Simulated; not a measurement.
# Ni2Y2In4, r2SCAN: a self-consistent calculation at fixed positions

Program: an electronic-structure code (development build), plane waves with its own PAW datasets. The cell matches entry 1535350 of the Crystallography Open Database, at 1.041 times its volume per atom.

## Input

Lengths are in Å, energies in eV and positions fractional. Keys for the starting density, mixing and convergence are left out.

```yaml
crystal:
  lattice:
    - [4.37298, 0.0, 0.0]
    - [2.18649, -5.279761, 0.0]
    - [0.0, 0.0, -7.397745]
  atoms:
    - { symbol: Ni, position: [0.78756, 0.42488, 0.75] }
    - { symbol: Ni, position: [0.21244, 0.57512, 0.25] }
    - { symbol: "Y", position: [0.06858, 0.86284, 0.75] }
    - { symbol: "Y", position: [0.93142, 0.13716, 0.25] }
    - { symbol: In, position: [0.35706, 0.28588, 0.95022] }
    - { symbol: In, position: [0.64294, 0.71412, 0.45022] }
    - { symbol: In, position: [0.64294, 0.71412, 0.04978] }
    - { symbol: In, position: [0.35706, 0.28588, 0.54978] }
kpoints:
  mp_grid: { grid: [5, 4, 3], shift: [0.0, 0.0, 0.0] }
magnetization:
  spin_polarized: false
scf:
  occupations: { method: tetrahedron }
  lower_state_search: "off"
hamiltonian:
  pseudopotentials: { kind: paw }
  xc: r2scan
basis:
  ecutwfc: 500
```

## Result

- Free energy: -41861.5415 eV per cell, -5232.6927 eV per atom (its zero depends on the PAW datasets)
- Valence electrons: 110
- k-points at the start of the run: 22
- Spin: not polarised

Electrons near each atom are the smooth valence density's integral over a sphere (radii in Å: Ni 1.38, Y 1.40, In 1.40). The spheres may overlap, only waves up to 11 Å⁻¹ are summed, and the values aren't ionic charges.

| Atom | Electrons |
|---|---|
| Ni 1 | 17.59 |
| Ni 2 | 17.59 |
| Y 3 | 8.76 |
| Y 4 | 8.76 |
| In 5 | 11.57 |
| In 6 | 11.57 |
| In 7 | 11.57 |
| In 8 | 11.57 |

Long-wave Fourier components of the smooth valence density, as its integral over the cell times exp(-iG·r), in electrons:

| h k l | d, Å | Re | Im |
|---|---|---|---|
| 0 1 0 | 5.280 | -28.0 | 0.00 |
| 0 1 1 | 4.298 | 14.9 | 0.00 |
| 0 1 -1 | 4.298 | -14.9 | 0.00 |
| 1 0 0 | 4.040 | -3.69 | 0.00 |
| 1 1 0 | 4.040 | -3.70 | 0.00 |
| 0 0 2 | 3.699 | -13.8 | 0.00 |
| 1 0 1 | 3.546 | -15.2 | 0.00 |
| 1 0 -1 | 3.546 | 15.2 | 0.00 |
| 1 1 1 | 3.546 | 15.2 | 0.00 |
| 1 1 -1 | 3.546 | -15.2 | 0.00 |
| 0 1 2 | 3.029 | 12.2 | 0.00 |
| 0 1 -2 | 3.029 | 12.2 | 0.00 |
| 1 2 0 | 2.742 | 10.7 | 0.00 |
| 1 -1 0 | 2.742 | 10.7 | 0.00 |

This state isn't known to be the ground state.
